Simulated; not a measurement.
# Au, a composed functional: a self-consistent calculation at fixed positions

Program: an electronic-structure code (development build), plane waves with its own PAW datasets. The system is an isolated atom, molecule or cluster in a periodic box.

## Input

Lengths are in Å, energies in eV and positions fractional. Keys for the starting density, mixing and convergence are left out.

```yaml
crystal:
  lattice:
    - [11.663937, 0.0, 0.0]
    - [0.0, 11.117413, 0.0]
    - [0.0, 0.0, 11.063947]
  atoms:
    - { symbol: Au, position: [0.5, 0.5, 0.5], spin: 1.0 }
kpoints:
  mp_grid: { grid: [1, 1, 1], shift: [0, 0, 0] }
magnetization:
  spin_polarized: true
scf:
  occupations: { method: gaussian, width: 0.0813 }
hamiltonian:
  pseudopotentials: { kind: paw }
  xc:
    exchange: pbe
    correlation: pbe
    exx: { coeff: 0.296, omega: 0.267 }
basis:
  ecutwfc: 420
```

## Result

- Free energy: -13149.8945 eV per cell, -13149.8945 eV per atom (its zero depends on the PAW datasets)
- Valence electrons: 19
- k-points at the start of the run: 1
- Spin: collinear
- Total spin moment of the cell: about 1.0 μB

Electrons near each atom are the smooth valence density's integral over a sphere (radii in Å: Au 1.40). The spheres may overlap, only waves up to 11 Å⁻¹ are summed, and the values aren't ionic charges. The spin moments are the program's own, from other spheres that don't overlap.

| Atom | Electrons | Spin moment, μB |
|---|---|---|
| Au 1 | 17.59 | 1.00 |

Long-wave Fourier components of the smooth valence density, as its integral over the cell times exp(-iG·r), in electrons:

| h k l | d, Å | Re | Im |
|---|---|---|---|
| 1 0 0 | 11.664 | -18.3 | 0.00 |
| 0 1 0 | 11.117 | -18.3 | 0.00 |
| 0 0 1 | 11.064 | -18.3 | 0.00 |
| 1 1 0 | 8.047 | 17.7 | 0.00 |
| 1 -1 0 | 8.047 | 17.7 | 0.00 |
| 1 0 1 | 8.027 | 17.6 | 0.00 |
| 1 0 -1 | 8.027 | 17.6 | 0.00 |
| 0 1 1 | 7.842 | 17.6 | 0.00 |
| 0 1 -1 | 7.842 | 17.6 | 0.00 |
| 1 1 1 | 6.508 | -17.0 | 0.00 |
| 1 1 -1 | 6.508 | -17.0 | 0.00 |
| 1 -1 1 | 6.508 | -17.0 | 0.00 |
| 1 -1 -1 | 6.508 | -17.0 | 0.00 |
| 2 0 0 | 5.832 | 16.6 | 0.00 |

This state isn't known to be the ground state.
